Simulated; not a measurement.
# Bi, r2SCAN: a self-consistent calculation at fixed positions

Program: an electronic-structure code (development build), plane waves with its own PAW datasets. The system is an isolated atom, molecule or cluster in a periodic box.

## Input

Lengths are in Å, energies in eV and positions fractional. Keys for the starting density, mixing and convergence are left out.

```yaml
crystal:
  lattice:
    - [10.485226, 0.0, 0.0]
    - [0.0, 10.361956, 0.0]
    - [0.0, 0.0, 10.635889]
  atoms:
    - { symbol: Bi, position: [0.5, 0.5, 0.5], spin: 3.0 }
kpoints:
  mp_grid: { grid: [1, 1, 1], shift: [0.0, 0.0, 0.0] }
magnetization:
  spin_polarized: true
scf:
  occupations: { method: fermi_dirac, width: 0.0324 }
hamiltonian:
  pseudopotentials: { kind: paw }
  xc: r2scan
basis:
  ecutwfc: 500
```

## Result

- Free energy: -12408.7722 eV per cell, -12408.7722 eV per atom (its zero depends on the PAW datasets)
- Energy extrapolated to zero smearing: -12408.7722 eV per cell
- Valence electrons: 15
- k-points at the start of the run: 1
- Spin: collinear
- Total spin moment of the cell: about 3.0 μB

Electrons near each atom are the smooth valence density's integral over a sphere (radii in Å: Bi 1.40). The spheres may overlap, only waves up to 11 Å⁻¹ are summed, and the values aren't ionic charges. The spin moments are the program's own, from other spheres that don't overlap.

| Atom | Electrons | Spin moment, μB |
|---|---|---|
| Bi 1 | 12.68 | 3.00 |

Long-wave Fourier components of the smooth valence density, as its integral over the cell times exp(-iG·r), in electrons:

| h k l | d, Å | Re | Im |
|---|---|---|---|
| 0 0 1 | 10.636 | -14.1 | 0.00 |
| 1 0 0 | 10.485 | -14.1 | 0.00 |
| 0 1 0 | 10.362 | -14.0 | 0.00 |
| 1 0 1 | 7.467 | 13.3 | 0.00 |
| 1 0 -1 | 7.467 | 13.3 | 0.00 |
| 0 1 1 | 7.422 | 13.2 | 0.00 |
| 0 1 -1 | 7.422 | 13.2 | 0.00 |
| 1 1 0 | 7.370 | 13.2 | 0.00 |
| 1 -1 0 | 7.370 | 13.2 | 0.00 |
| 1 1 1 | 6.058 | -12.5 | 0.00 |
| 1 1 -1 | 6.058 | -12.5 | 0.00 |
| 1 -1 1 | 6.058 | -12.5 | 0.00 |
| 1 -1 -1 | 6.058 | -12.5 | 0.00 |
| 0 0 2 | 5.318 | 11.9 | 0.00 |

This state isn't known to be the ground state.
